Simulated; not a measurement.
# ErBi, r2SCAN: a self-consistent calculation at fixed positions

Program: an electronic-structure code (development build), plane waves with its own PAW datasets. The cell is a known structure type with other elements put in, at an estimated volume. It was generated, and needn't be a real material.

## Input

Lengths are in Å, energies in eV and positions fractional. Keys for the starting density, mixing and convergence are left out.

```yaml
crystal:
  lattice:
    - [3.80704, 0.0, 0.0]
    - [0.0, 3.80704, 0.0]
    - [0.0, 0.0, 3.80704]
  atoms:
    - { symbol: Er, position: [0.0, 0.0, 0.0] }
    - { symbol: Bi, position: [0.5, 0.5, 0.5] }
kpoints:
  mp_grid: { grid: [5, 5, 5], shift: [0.0, 0.0, 0.0] }
magnetization:
  spin_polarized: false
scf:
  occupations: { method: fermi_dirac }
  lower_state_search: standard
hamiltonian:
  pseudopotentials: { kind: paw }
  xc: r2scan
basis:
  ecutwfc: 500
```

## Result

- Free energy: -24509.4343 eV per cell, -12254.7172 eV per atom (its zero depends on the PAW datasets)
- Energy extrapolated to zero smearing: -24509.2589 eV per cell
- Valence electrons: 37
- k-points at the start of the run: 63 (the crystal's symmetry wasn't imposed)
- Spin: not polarised

Electrons near each atom are the smooth valence density's integral over a sphere (radii in Å: Er 1.40, Bi 1.40). The spheres may overlap, only waves up to 11 Å⁻¹ are summed, and the values aren't ionic charges.

| Atom | Electrons |
|---|---|
| Er 1 | 19.98 |
| Bi 2 | 13.05 |

Long-wave Fourier components of the smooth valence density, as its integral over the cell times exp(-iG·r), in electrons:

| h k l | d, Å | Re | Im |
|---|---|---|---|
| 0 0 1 | 3.807 | 6.63 | 0.00 |
| 0 1 0 | 3.807 | 6.63 | 0.00 |
| 1 0 0 | 3.807 | 6.63 | 0.00 |
| 0 1 1 | 2.692 | 20.5 | 0.00 |
| 0 1 -1 | 2.692 | 20.5 | 0.00 |
| 1 0 1 | 2.692 | 20.5 | 0.00 |
| 1 0 -1 | 2.692 | 20.5 | 0.00 |
| 1 1 0 | 2.692 | 20.5 | 0.00 |
| 1 -1 0 | 2.692 | 20.5 | 0.00 |
| 1 1 1 | 2.198 | 6.41 | 0.00 |
| 1 1 -1 | 2.198 | 6.41 | 0.00 |
| 1 -1 1 | 2.198 | 6.41 | 0.00 |
| 1 -1 -1 | 2.198 | 6.41 | 0.00 |
| 0 0 2 | 1.903 | 13.6 | 0.00 |

This state isn't known to be the ground state.
